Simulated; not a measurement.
# Ce12Al4, r2SCAN: a self-consistent calculation at fixed positions

Program: an electronic-structure code (development build), plane waves with its own PAW datasets. The cell matches entry 1522358 of the Crystallography Open Database, at 1.000 times its volume per atom.

## Input

Lengths are in Å, energies in eV and positions fractional. Keys for the starting density, mixing and convergence are left out.

```yaml
crystal:
  lattice:
    - [12.458, 0.0, 0.0]
    - [0.0, 5.336, 0.0]
    - [0.03702, 0.0, 6.8419]
  atoms:
    - { symbol: Ce, position: [0.652, 0.25, 0.495] }
    - { symbol: Ce, position: [0.348, 0.75, 0.505] }
    - { symbol: Ce, position: [0.19, 0.25, 0.044] }
    - { symbol: Ce, position: [0.81, 0.75, 0.956] }
    - { symbol: Ce, position: [0.435, 0.25, 0.791] }
    - { symbol: Ce, position: [0.565, 0.75, 0.209] }
    - { symbol: Al, position: [0.158, 0.25, 0.5] }
    - { symbol: Al, position: [0.842, 0.75, 0.5] }
    - { symbol: Ce, position: [0.937, 0.25, 0.218] }
    - { symbol: Ce, position: [0.063, 0.75, 0.782] }
    - { symbol: Al, position: [0.69, 0.25, 0.95] }
    - { symbol: Al, position: [0.31, 0.75, 0.05] }
    - { symbol: Ce, position: [0.402, 0.25, 0.265] }
    - { symbol: Ce, position: [0.598, 0.75, 0.735] }
    - { symbol: Ce, position: [0.929, 0.25, 0.736] }
    - { symbol: Ce, position: [0.071, 0.75, 0.264] }
kpoints:
  mp_grid: { grid: [2, 4, 3], shift: [0.0, 0.0, 0.5] }
magnetization:
  spin_polarized: false
scf:
  occupations: { method: fermi_dirac }
  lower_state_search: standard
hamiltonian:
  pseudopotentials: { kind: paw }
  xc: r2scan
basis:
  ecutwfc: 500
```

## Result

- Free energy: -81238.6872 eV per cell, -5077.4179 eV per atom (its zero depends on the PAW datasets)
- Energy extrapolated to zero smearing: -81237.7797 eV per cell
- Valence electrons: 156
- k-points at the start of the run: 12
- Spin: not polarised

Electrons near each atom are the smooth valence density's integral over a sphere (radii in Å: Ce 1.40, Al 1.40). The spheres may overlap, only waves up to 11 Å⁻¹ are summed, and the values aren't ionic charges.

| Atom | Electrons |
|---|---|
| Ce 1 | 9.41 |
| Ce 2 | 9.41 |
| Ce 3 | 9.47 |
| Ce 4 | 9.47 |
| Ce 5 | 9.41 |
| Ce 6 | 9.41 |
| Al 7 | 1.90 |
| Al 8 | 1.90 |
| Ce 9 | 9.42 |
| Ce 10 | 9.42 |
| Al 11 | 2.00 |
| Al 12 | 2.00 |
| Ce 13 | 9.54 |
| Ce 14 | 9.54 |
| Ce 15 | 9.45 |
| Ce 16 | 9.45 |

Long-wave Fourier components of the smooth valence density, as its integral over the cell times exp(-iG·r), in electrons:

| h k l | d, Å | Re | Im |
|---|---|---|---|
| 1 0 0 | 12.458 | -1.69 | 0.00 |
| 0 0 1 | 6.842 | 4.43 | 0.00 |
| 2 0 0 | 6.229 | 19.3 | 0.00 |
| 1 0 1 | 6.011 | 2.37 | 0.00 |
| 1 0 -1 | 5.983 | 22.5 | 0.00 |
| 1 1 0 | 4.905 | -4.24 | 0.00 |
| 1 -1 0 | 4.905 | 4.24 | 0.00 |
| 2 0 1 | 4.619 | -3.31 | 0.00 |
| 2 0 -1 | 4.594 | -2.96 | 0.00 |
| 0 1 1 | 4.208 | -3.67 | 0.00 |
| 0 1 -1 | 4.208 | 3.67 | 0.00 |
| 3 0 0 | 4.153 | 8.36 | 0.00 |
| 2 1 0 | 4.052 | 16.8 | 0.00 |
| 2 -1 0 | 4.052 | -16.8 | 0.00 |

This state isn't known to be the ground state.
